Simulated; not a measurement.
# La3O4Te2, revPBE: a self-consistent calculation at fixed positions

Program: an electronic-structure code (development build), plane waves with its own PAW datasets. The cell is a crystal's, with a point defect. It was generated, and needn't be a real material.

## Input

Lengths are in Å, energies in eV and positions fractional. Keys for the starting density, mixing and convergence are left out.

```yaml
crystal:
  lattice:
    - [0.030034, 8.327476, -0.04129]
    - [4.179355, 0.015017, -0.028438]
    - [2.142405, 2.122205, -6.694415]
  atoms:
    - { symbol: La, position: [0.168582, 0.351254, 0.322223] }
    - { symbol: La, position: [0.66766, 0.39136, 0.310628] }
    - { symbol: La, position: [0.329183, 0.659726, 0.720575] }
    - { symbol: O, position: [0.36043, 0.236358, 0.517397] }
    - { symbol: O, position: [0.879452, 0.279905, 0.486344] }
    - { symbol: O, position: [0.12053, 0.749655, 0.502476] }
    - { symbol: O, position: [0.623078, 0.773711, 0.502525] }
    - { symbol: Te, position: [0.012379, 0.017832, 0.98115] }
    - { symbol: Te, position: [0.504253, 0.006318, 0.003774] }
kpoints:
  mp_grid: { grid: [3, 5, 3], shift: [0.0, 0.0, 0.0] }
magnetization:
  spin_polarized: false
scf:
  occupations: { method: fermi_dirac }
  lower_state_search: "off"
hamiltonian:
  pseudopotentials: { kind: paw }
  xc: revpbe
basis:
  ecutwfc: 420
```

## Result

- Free energy: -35026.9099 eV per cell, -3891.8789 eV per atom (its zero depends on the PAW datasets)
- Energy extrapolated to zero smearing: -35026.7459 eV per cell
- Valence electrons: 89
- k-points at the start of the run: 23
- Spin: not polarised

Electrons near each atom are the smooth valence density's integral over a sphere (radii in Å: La 1.40, O 0.95, Te 1.40). The spheres may overlap, only waves up to 11 Å⁻¹ are summed, and the values aren't ionic charges.

| Atom | Electrons |
|---|---|
| La 1 | 8.26 |
| La 2 | 8.17 |
| La 3 | 8.16 |
| O 4 | 5.63 |
| O 5 | 5.43 |
| O 6 | 5.51 |
| O 7 | 5.54 |
| Te 8 | 14.02 |
| Te 9 | 14.05 |

Long-wave Fourier components of the smooth valence density, as its integral over the cell times exp(-iG·r), in electrons:

| h k l | d, Å | Re | Im |
|---|---|---|---|
| 1 0 0 | 7.927 | -3.84 | -9.19 |
| 0 0 1 | 6.669 | -3.61 | -5.50 |
| 1 0 1 | 6.108 | 7.86 | -1.01 |
| 1 0 -1 | 4.472 | -6.90 | 3.05 |
| 0 1 1 | 4.003 | 14.1 | 6.16 |
| 2 0 1 | 3.986 | 12.3 | 4.18 |
| 0 1 0 | 3.973 | 12.1 | -5.06 |
| 2 0 0 | 3.963 | 13.4 | -7.57 |
| 1 1 1 | 3.718 | -0.73 | 6.02 |
| 1 -1 0 | 3.685 | -2.22 | 4.31 |
| 1 0 2 | 3.478 | 0.35 | 8.06 |
| 1 -1 -1 | 3.445 | 4.76 | 0.63 |
| 1 1 0 | 3.432 | 2.32 | -2.81 |
| 0 0 2 | 3.335 | 28.3 | 6.65 |

This state isn't known to be the ground state.
